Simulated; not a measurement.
# NiMn3N, a composed functional: a self-consistent calculation at fixed positions

Program: an electronic-structure code (development build), plane waves with its own PAW datasets. The cell is strained, with displaced atoms. It was generated, and needn't be a real material.

## Input

Lengths are in Å, energies in eV and positions fractional. Keys for the starting density, mixing and convergence are left out.

```yaml
crystal:
  lattice:
    - [3.798384, 0.003388, -0.020481]
    - [0.003388, 3.788783, -0.008116]
    - [-0.020481, -0.008116, 3.758717]
  atoms:
    - { symbol: Ni, position: [0.991235, 0.010083, 0.017486], spin: 2.0 }
    - { symbol: Mn, position: [0.005609, 0.498989, 0.475456], spin: 4.5 }
    - { symbol: Mn, position: [0.491621, 0.983329, 0.49233], spin: 4.5 }
    - { symbol: Mn, position: [0.500166, 0.536478, 0.982452], spin: 4.5 }
    - { symbol: "N", position: [0.482395, 0.495865, 0.503935] }
kpoints:
  mp_grid: { grid: [3, 3, 3], shift: [0, 0, 0] }
magnetization:
  spin_polarized: true
scf:
  occupations: { method: fermi_dirac }
hamiltonian:
  pseudopotentials: { kind: paw }
  xc: { preset: r2scan0, exx: 0.209 }
basis:
  ecutwfc: 500
```

## Result

The hybrid ran on the mesh above. Its free energy and density were then corrected to a 5×5×5 mesh, by adding the change that an r2SCAN run showed between the two meshes.

- Free energy: -17936.2801 eV per cell, -3587.2560 eV per atom (its zero depends on the PAW datasets)
- Valence electrons: 68
- k-points at the start of the run: 14
- Spin: collinear
- Total spin moment of the cell: about 12.2 μB

Electrons near each atom are the smooth valence density's integral over a sphere (radii in Å: Ni 1.38, Mn 1.40, N 1.02). The spheres may overlap, only waves up to 11 Å⁻¹ are summed, and the values aren't ionic charges. The spin moments are the program's own, from other spheres that don't overlap.

| Atom | Electrons | Spin moment, μB |
|---|---|---|
| Ni 1 | 17.74 | 1.09 |
| Mn 2 | 15.21 | 3.19 |
| Mn 3 | 15.22 | 3.25 |
| Mn 4 | 15.27 | 3.18 |
| N 5 | 5.50 | -0.08 |

Long-wave Fourier components of the smooth valence density, as the integral over the cell of the density times exp(-iG·r), in electrons:

| h k l | d, Å | Re | Im |
|---|---|---|---|
| 1 0 0 | 3.798 | -0.60 | -0.64 |
| 0 1 0 | 3.789 | -0.40 | 2.78 |
| 0 0 1 | 3.759 | -0.55 | -2.64 |
| 1 0 -1 | 2.686 | 6.30 | 5.51 |
| 1 1 0 | 2.685 | 6.06 | -3.10 |
| 1 -1 0 | 2.680 | 5.87 | 4.87 |
| 0 1 -1 | 2.674 | 6.69 | 2.03 |
| 0 1 1 | 2.663 | 6.11 | -1.01 |
| 1 0 1 | 2.657 | 6.26 | -1.66 |
| 1 1 -1 | 2.196 | 32.7 | -2.62 |
| 1 -1 -1 | 2.187 | 32.7 | 0.78 |
| 1 -1 1 | 2.177 | 32.6 | 3.53 |
| 1 1 1 | 2.174 | 32.7 | 0.14 |
| 2 0 0 | 1.899 | 33.1 | 1.76 |

This state isn't known to be the ground state. The atoms' spin moments are those before the correction to the finer mesh.
